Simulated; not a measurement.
# RbF, PBE: a self-consistent calculation at fixed positions

Program: an electronic-structure code (development build), plane waves with its own PAW datasets. The cell matches entry 9008708 of the Crystallography Open Database, at 0.983 times its volume per atom.

## Input

Lengths are in Å, energies in eV and positions fractional. Keys for the starting density, mixing and convergence are left out.

```yaml
crystal:
  lattice:
    - [0.0, 2.803968, 2.803968]
    - [2.803968, 0.0, 2.803968]
    - [2.803968, 2.803968, 0.0]
  atoms:
    - { symbol: Rb, position: [0.0, 0.0, 0.0] }
    - { symbol: F, position: [0.5, 0.5, 0.5] }
kpoints:
  mp_grid: { grid: [6, 6, 6], shift: [0.0, 0.0, 0.0] }
magnetization:
  spin_polarized: false
scf:
  occupations: { method: fermi_dirac, width: 0.0119 }
  lower_state_search: "off"
hamiltonian:
  pseudopotentials: { kind: paw }
  xc: pbe
basis:
  ecutwfc: 420
```

## Result

- Free energy: -4078.2241 eV per cell, -2039.1121 eV per atom (its zero depends on the PAW datasets)
- Energy extrapolated to zero smearing: -4078.2241 eV per cell
- Valence electrons: 16
- k-points at the start of the run: 16
- Spin: not polarised

Electrons near each atom are the smooth valence density's integral over a sphere (radii in Å: Rb 1.40, F 0.96). The spheres may overlap, only waves up to 11 Å⁻¹ are summed, and the values aren't ionic charges.

| Atom | Electrons |
|---|---|
| Rb 1 | 7.49 |
| F 2 | 6.68 |

Long-wave Fourier components of the smooth valence density, as its integral over the cell times exp(-iG·r), in electrons:

| h k l | d, Å | Re | Im |
|---|---|---|---|
| 1 1 1 | 3.238 | -1.22 | 0.00 |
| 0 1 0 | 3.238 | -1.22 | 0.00 |
| 1 0 0 | 3.238 | -1.22 | 0.00 |
| 0 0 1 | 3.238 | -1.22 | 0.00 |
| 0 1 1 | 2.804 | 9.22 | 0.00 |
| 1 0 1 | 2.804 | 9.22 | 0.00 |
| 1 1 0 | 2.804 | 9.22 | 0.00 |
| 1 2 1 | 1.983 | 5.71 | 0.00 |
| 2 1 1 | 1.983 | 5.71 | 0.00 |
| 0 1 -1 | 1.983 | 5.71 | 0.00 |
| 1 0 -1 | 1.983 | 5.71 | 0.00 |
| 1 1 2 | 1.983 | 5.71 | 0.00 |
| 1 -1 0 | 1.983 | 5.71 | 0.00 |
| 0 2 1 | 1.691 | -2.22 | 0.00 |

This state isn't known to be the ground state.
